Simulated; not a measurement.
# CsTeAg5S2, PBE: a self-consistent calculation at fixed positions

Program: an electronic-structure code (development build), plane waves with its own PAW datasets. The cell is a slab in vacuum. It was generated, and needn't be a real material.

## Input

Lengths are in Å, energies in eV and positions fractional. Keys for the starting density, mixing and convergence are left out.

```yaml
crystal:
  lattice:
    - [4.250608, 0.0, 0.0]
    - [0.005036, 4.22968, 0.0]
    - [0.0, 0.0, 27.42000077]
  atoms:
    - { symbol: Cs, position: [0.465572, 0.424801, 0.54161045] }
    - { symbol: Te, position: [0.504834, 0.521728, 0.33188929] }
    - { symbol: Ag, position: [0.997457, 0.967233, 0.33268083] }
    - { symbol: Ag, position: [0.969344, 0.443171, 0.41032167] }
    - { symbol: Ag, position: [0.481499, 0.92804, 0.41967186] }
    - { symbol: Ag, position: [0.956493, 0.342022, 0.66516382] }
    - { symbol: Ag, position: [0.42691, 0.855442, 0.66811071] }
    - { symbol: S, position: [0.981752, 0.925766, 0.46328149] }
    - { symbol: S, position: [0.96184, 0.833372, 0.61353197] }
kpoints:
  mp_grid: { grid: [4, 4, 1], shift: [0.5, 0.5, 0.0] }
magnetization:
  spin_polarized: false
scf:
  occupations: { method: fermi_dirac }
hamiltonian:
  pseudopotentials: { kind: paw }
  xc: pbe
basis:
  ecutwfc: 420
efield:
  axis: 3
  dipole_correction: true
```

## Result

- Free energy: -52408.6500 eV per cell, -5823.1833 eV per atom (its zero depends on the PAW datasets)
- Energy extrapolated to zero smearing: -52408.5791 eV per cell
- Valence electrons: 132
- k-points at the start of the run: 8
- Spin: not polarised

Electrons near each atom are the smooth valence density's integral over a sphere (radii in Å: Cs 1.40, Te 1.40, Ag 1.40, S 1.32). The spheres may overlap, only waves up to 11 Å⁻¹ are summed, and the values aren't ionic charges.

| Atom | Electrons |
|---|---|
| Cs 1 | 6.70 |
| Te 2 | 14.05 |
| Ag 3 | 17.94 |
| Ag 4 | 18.07 |
| Ag 5 | 18.13 |
| Ag 6 | 17.99 |
| Ag 7 | 17.96 |
| S 8 | 5.39 |
| S 9 | 5.29 |

Long-wave Fourier components of the smooth valence density, as the integral over the cell of the density times exp(-iG·r), in electrons:

| h k l | d, Å | Re | Im |
|---|---|---|---|
| 0 0 1 | 27.420 | -87.4 | -11.9 |
| 0 0 2 | 13.710 | -4.78 | 22.3 |
| 0 0 3 | 9.140 | 63.4 | -28.7 |
| 0 0 4 | 6.855 | -49.3 | 28.1 |
| 0 0 5 | 5.484 | -2.23 | -18.6 |
| 0 0 6 | 4.570 | 27.6 | 1.90 |
| 1 0 0 | 4.251 | 7.24 | -0.54 |
| 0 1 0 | 4.230 | 4.77 | 8.38 |
| 1 0 1 | 4.200 | -0.69 | -2.46 |
| 1 0 -1 | 4.200 | -7.35 | 2.21 |
| 0 1 1 | 4.180 | 1.05 | -6.61 |
| 0 1 -1 | 4.180 | -6.39 | -3.98 |
| 1 0 2 | 4.060 | -6.81 | 3.89 |
| 1 0 -2 | 4.060 | 0.37 | -1.65 |

This state isn't known to be the ground state.
